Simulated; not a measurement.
# Cs2Mg6Fe2, PBE: a self-consistent calculation at fixed positions

Program: an electronic-structure code (development build), plane waves with its own PAW datasets. The cell is a known structure type with other elements put in, then strained and with its atoms displaced. It was generated, and needn't be a real material.

## Input

Lengths are in Å, energies in eV and positions fractional. Keys for the starting density, mixing and convergence are left out.

```yaml
crystal:
  lattice:
    - [6.79363, 0.036763, 0.121383]
    - [-3.364977, 5.840358, -0.104931]
    - [0.103124, -0.043399, 5.906852]
  atoms:
    - { symbol: Cs, position: [0.331792, 0.670597, 0.768914] }
    - { symbol: Cs, position: [0.652734, 0.333656, 0.263204] }
    - { symbol: Mg, position: [0.150715, 0.834925, 0.243566] }
    - { symbol: Mg, position: [0.320916, 0.184034, 0.740625] }
    - { symbol: Mg, position: [0.165564, 0.332022, 0.240771] }
    - { symbol: Mg, position: [0.839385, 0.172694, 0.764857] }
    - { symbol: Mg, position: [0.666269, 0.830071, 0.251226] }
    - { symbol: Mg, position: [0.82876, 0.672949, 0.731553] }
    - { symbol: Fe, position: [0.011037, 0.019231, 0.01353] }
    - { symbol: Fe, position: [0.01009, 0.015958, 0.488082] }
kpoints:
  mp_grid: { grid: [3, 3, 3], shift: [0.0, 0.5, 0.0] }
magnetization:
  spin_polarized: false
scf:
  occupations: { method: fermi_dirac }
  lower_state_search: "off"
hamiltonian:
  pseudopotentials: { kind: paw }
  xc: pbe
basis:
  ecutwfc: 420
```

## Result

- Free energy: -31838.3269 eV per cell, -3183.8327 eV per atom (its zero depends on the PAW datasets)
- Energy extrapolated to zero smearing: -31838.1582 eV per cell
- Valence electrons: 110
- k-points at the start of the run: 14
- Spin: not polarised

Electrons near each atom are the smooth valence density's integral over a sphere (radii in Å: Cs 1.40, Mg 1.40, Fe 1.40). The spheres may overlap, only waves up to 11 Å⁻¹ are summed, and the values aren't ionic charges.

| Atom | Electrons |
|---|---|
| Cs 1 | 6.76 |
| Cs 2 | 6.76 |
| Mg 3 | 9.17 |
| Mg 4 | 9.14 |
| Mg 5 | 9.23 |
| Mg 6 | 9.08 |
| Mg 7 | 9.07 |
| Mg 8 | 9.02 |
| Fe 9 | 15.81 |
| Fe 10 | 15.79 |

Long-wave Fourier components of the smooth valence density, as its integral over the cell times exp(-iG·r), in electrons:

| h k l | d, Å | Re | Im |
|---|---|---|---|
| 1 0 0 | 5.904 | 32.8 | -2.18 |
| 0 0 1 | 5.904 | 0.30 | -2.45 |
| 0 1 0 | 5.858 | 30.8 | -3.60 |
| 1 -1 0 | 5.846 | 35.0 | 1.66 |
| 1 -1 1 | 4.236 | 2.52 | 1.00 |
| 1 0 1 | 4.224 | -4.44 | -3.24 |
| 0 1 -1 | 4.190 | -5.28 | 2.09 |
| 0 1 1 | 4.127 | 6.11 | -3.47 |
| 1 0 -1 | 4.127 | 5.64 | 0.48 |
| 1 -1 -1 | 4.077 | -5.26 | 4.74 |
| 1 1 0 | 3.402 | 16.8 | -3.98 |
| 2 -1 0 | 3.395 | 17.5 | -2.09 |
| 1 -2 0 | 3.369 | 16.5 | 4.34 |
| 2 -1 1 | 2.989 | -0.89 | -1.64 |

This state isn't known to be the ground state.
